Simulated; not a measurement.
# Sc2O4Cu2, r2SCAN +U: a self-consistent calculation at fixed positions

Program: an electronic-structure code (development build), plane waves with its own PAW datasets. The cell matches entry 1539824 of the Crystallography Open Database, at 1.015 times its volume per atom.

## Input

Lengths are in Å, energies in eV and positions fractional. Keys for the starting density, mixing and convergence are left out.

```yaml
crystal:
  lattice:
    - [1.61562815, -0.93278848, 11.4484853]
    - [-1.61562815, 0.93277843, 5.72424265]
    - [1.61562815, 2.79834534, 0.0]
  atoms:
    - { symbol: Sc, position: [0.0, 0.5, 0.5] }
    - { symbol: Sc, position: [0.5, 0.5, 0.0] }
    - { symbol: O, position: [0.1052, 0.1052, 0.0] }
    - { symbol: O, position: [0.6052, 0.1052, 0.5] }
    - { symbol: O, position: [0.3948, 0.8948, 0.5] }
    - { symbol: O, position: [0.8948, 0.8948, 0.0] }
    - { symbol: Cu, position: [0.0, 0.0, 0.0] }
    - { symbol: Cu, position: [0.5, 0.0, 0.5] }
kpoints:
  mp_grid: { grid: [4, 6, 6], shift: [0.0, 0.0, 0.5] }
magnetization:
  spin_polarized: false
scf:
  occupations: { method: fermi_dirac }
hamiltonian:
  pseudopotentials: { kind: paw }
  xc: r2scan
  hubbard:
    projectors: all-electron-ortho-atomic
    sites: [{ species: Cu, l: d, u_eff: 6.75 }]
basis:
  ecutwfc: 500
```

## Result

- Free energy: -19826.5486 eV per cell, -2478.3186 eV per atom (its zero depends on the PAW datasets)
- Energy extrapolated to zero smearing: -19826.5486 eV per cell
- Valence electrons: 84
- k-points at the start of the run: 42
- Spin: not polarised

Electrons near each atom are the smooth valence density's integral over a sphere (radii in Å: Sc 1.40, O 0.95, Cu 1.40). The spheres may overlap, only waves up to 11 Å⁻¹ are summed, and the values aren't ionic charges.

| Atom | Electrons |
|---|---|
| Sc 1 | 9.78 |
| Sc 2 | 9.78 |
| O 3 | 5.80 |
| O 4 | 5.80 |
| O 5 | 5.80 |
| O 6 | 5.80 |
| Cu 7 | 19.18 |
| Cu 8 | 19.18 |

Eigenvalues of the Hubbard occupation matrices (for one spin):

- Cu 7 3d: 0.90 1.00 1.00 1.00 1.00
- Cu 8 3d: 0.90 1.00 1.00 1.00 1.00

Long-wave Fourier components of the smooth valence density, as its integral over the cell times exp(-iG·r), in electrons:

| h k l | d, Å | Re | Im |
|---|---|---|---|
| 2 1 0 | 5.724 | 7.89 | 0.00 |
| 4 2 0 | 2.862 | 28.9 | 0.00 |
| 0 1 0 | 2.762 | 30.0 | 0.00 |
| 1 0 1 | 2.762 | 30.0 | 0.00 |
| 1 0 -1 | 2.762 | 30.0 | 0.00 |
| 2 0 0 | 2.661 | 42.8 | 0.00 |
| 1 1 1 | 2.661 | 42.8 | 0.00 |
| 1 1 -1 | 2.661 | 42.8 | 0.00 |
| 2 2 0 | 2.344 | 22.5 | 0.00 |
| 3 1 1 | 2.344 | 22.5 | 0.00 |
| 3 1 -1 | 2.344 | 22.5 | 0.00 |
| 4 1 0 | 2.169 | 1.90 | 0.00 |
| 3 2 1 | 2.169 | 1.90 | 0.00 |
| 3 2 -1 | 2.169 | 1.90 | 0.00 |

This state isn't known to be the ground state.
